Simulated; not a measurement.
# MnInNi2, r2SCAN: a self-consistent calculation at fixed positions

Program: an electronic-structure code (development build), plane waves with its own PAW datasets. The cell matches entry 1537968 of the Crystallography Open Database, at 1.019 times its volume per atom.

## Input

Lengths are in Å, energies in eV and positions fractional. Keys for the starting density, mixing and convergence are left out.

```yaml
crystal:
  lattice:
    - [0.0, 3.0568, 3.0568]
    - [3.0568, 0.0, 3.0568]
    - [3.0568, 3.0568, 0.0]
  atoms:
    - { symbol: Mn, position: [0.5, 0.5, 0.5] }
    - { symbol: In, position: [0.0, 0.0, 0.0] }
    - { symbol: Ni, position: [0.25, 0.25, 0.25] }
    - { symbol: Ni, position: [0.75, 0.75, 0.75] }
kpoints:
  mp_grid: { grid: [5, 5, 5], shift: [0.0, 0.0, 0.0] }
magnetization:
  spin_polarized: false
scf:
  occupations: { method: fermi_dirac }
  lower_state_search: "off"
hamiltonian:
  pseudopotentials: { kind: paw }
  xc: r2scan
basis:
  ecutwfc: 500
```

## Result

- Free energy: -21204.5643 eV per cell, -5301.1411 eV per atom (its zero depends on the PAW datasets)
- Energy extrapolated to zero smearing: -21204.4066 eV per cell
- Valence electrons: 64
- k-points at the start of the run: 10
- Spin: not polarised

Electrons near each atom are the smooth valence density's integral over a sphere (radii in Å: Mn 1.40, In 1.40, Ni 1.38). The spheres may overlap, only waves up to 11 Å⁻¹ are summed, and the values aren't ionic charges.

| Atom | Electrons |
|---|---|
| Mn 1 | 14.39 |
| In 2 | 11.76 |
| Ni 3 | 17.60 |
| Ni 4 | 17.60 |

Long-wave Fourier components of the smooth valence density, as its integral over the cell times exp(-iG·r), in electrons:

| h k l | d, Å | Re | Im |
|---|---|---|---|
| 0 0 1 | 3.530 | -2.77 | 0.00 |
| 0 1 0 | 3.530 | -2.77 | 0.00 |
| 1 0 0 | 3.530 | -2.77 | 0.00 |
| 1 1 1 | 3.530 | -2.77 | 0.00 |
| 0 1 1 | 3.057 | -9.35 | 0.00 |
| 1 0 1 | 3.057 | -9.35 | 0.00 |
| 1 1 0 | 3.057 | -9.35 | 0.00 |
| 0 1 -1 | 2.162 | 35.6 | 0.00 |
| 1 0 -1 | 2.162 | 35.6 | 0.00 |
| 1 1 2 | 2.162 | 35.6 | 0.00 |
| 1 2 1 | 2.162 | 35.6 | 0.00 |
| 1 -1 0 | 2.162 | 35.6 | 0.00 |
| 2 1 1 | 2.162 | 35.6 | 0.00 |
| 0 1 2 | 1.843 | -2.63 | 0.00 |

This state isn't known to be the ground state.
